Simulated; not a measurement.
# Be10Se10, PBE: a self-consistent calculation at fixed positions

Program: an electronic-structure code (development build), plane waves with its own PAW datasets. The cell is a slab in vacuum. It was generated, and needn't be a real material.

## Input

Lengths are in Å, energies in eV and positions fractional. Keys for the starting density, mixing and convergence are left out.

```yaml
crystal:
  lattice:
    - [3.559006, 0.0, 0.0]
    - [1.643874, -3.169492, 0.0]
    - [0.0, 0.0, 44.08533168]
  atoms:
    - { symbol: Be, position: [0.130014, 0.083891, 0.19023688] }
    - { symbol: Be, position: [0.504828, 0.458404, 0.25525972] }
    - { symbol: Be, position: [0.829726, 0.765375, 0.32300135] }
    - { symbol: Be, position: [0.293948, 0.051578, 0.39331362] }
    - { symbol: Be, position: [0.611441, 0.400614, 0.45532856] }
    - { symbol: Be, position: [0.030841, 0.694213, 0.52582669] }
    - { symbol: Be, position: [0.347962, 0.05789, 0.59323072] }
    - { symbol: Be, position: [0.736372, 0.348431, 0.66156585] }
    - { symbol: Be, position: [0.134873, 0.631924, 0.72893665] }
    - { symbol: Be, position: [0.524528, 0.958818, 0.7969261] }
    - { symbol: Se, position: [0.452576, 0.469694, 0.204559] }
    - { symbol: Se, position: [0.860563, 0.772383, 0.27124292] }
    - { symbol: Se, position: [0.17057, 0.123507, 0.33951251] }
    - { symbol: Se, position: [0.602175, 0.417459, 0.40541169] }
    - { symbol: Se, position: [0.990284, 0.728482, 0.47773252] }
    - { symbol: Se, position: [0.342756, 0.054886, 0.5422732] }
    - { symbol: Se, position: [0.713658, 0.341153, 0.61210241] }
    - { symbol: Se, position: [0.069776, 0.69081, 0.67734254] }
    - { symbol: Se, position: [0.397516, 0.036842, 0.74432187] }
    - { symbol: Se, position: [0.812453, 0.287653, 0.80976312] }
kpoints:
  mp_grid: { grid: [6, 6, 1], shift: [0.5, 0.0, 0.0] }
magnetization:
  spin_polarized: false
scf:
  occupations: { method: fermi_dirac }
hamiltonian:
  pseudopotentials: { kind: paw }
  xc: pbe
basis:
  ecutwfc: 420
```

## Result

- Free energy: -55630.4157 eV per cell, -2781.5208 eV per atom (its zero depends on the PAW datasets)
- Energy extrapolated to zero smearing: -55630.3409 eV per cell
- Valence electrons: 180
- k-points at the start of the run: 18
- Spin: not polarised

Electrons near each atom are the smooth valence density's integral over a sphere (radii in Å: Be 1.31, Se 1.40). The spheres may overlap, only waves up to 11 Å⁻¹ are summed, and the values aren't ionic charges.

| Atom | Electrons |
|---|---|
| Be 1 | 2.03 |
| Be 2 | 2.23 |
| Be 3 | 2.15 |
| Be 4 | 2.26 |
| Be 5 | 2.00 |
| Be 6 | 2.32 |
| Be 7 | 2.14 |
| Be 8 | 2.28 |
| Be 9 | 2.31 |
| Be 10 | 2.35 |
| Se 11 | 15.31 |
| Se 12 | 15.30 |
| Se 13 | 15.26 |
| Se 14 | 15.37 |
| Se 15 | 15.24 |
| Se 16 | 15.29 |
| Se 17 | 15.29 |
| Se 18 | 15.29 |
| Se 19 | 15.28 |
| Se 20 | 15.22 |

Long-wave Fourier components of the smooth valence density, as its integral over the cell times exp(-iG·r), in electrons:

| h k l | d, Å | Re | Im |
|---|---|---|---|
| 0 0 1 | 44.085 | -72.5 | 3.47 |
| 0 0 2 | 22.043 | -39.4 | 2.19 |
| 0 0 3 | 14.695 | -1.46 | 0.31 |
| 0 0 4 | 11.021 | 19.3 | -3.17 |
| 0 0 5 | 8.817 | 16.7 | -2.43 |
| 0 0 6 | 7.348 | 3.80 | -1.61 |
| 0 0 7 | 6.298 | -16.5 | 5.35 |
| 0 0 8 | 5.511 | -9.04 | 1.93 |
| 0 0 9 | 4.898 | -4.68 | 1.98 |
| 0 0 10 | 4.409 | 12.9 | -4.81 |
| 0 0 11 | 4.008 | 14.0 | -7.08 |
| 0 0 12 | 3.674 | 3.99 | -0.98 |
| 0 0 13 | 3.391 | -18.0 | 5.20 |
| 0 1 0 | 3.170 | -3.80 | -9.59 |

This state isn't known to be the ground state.
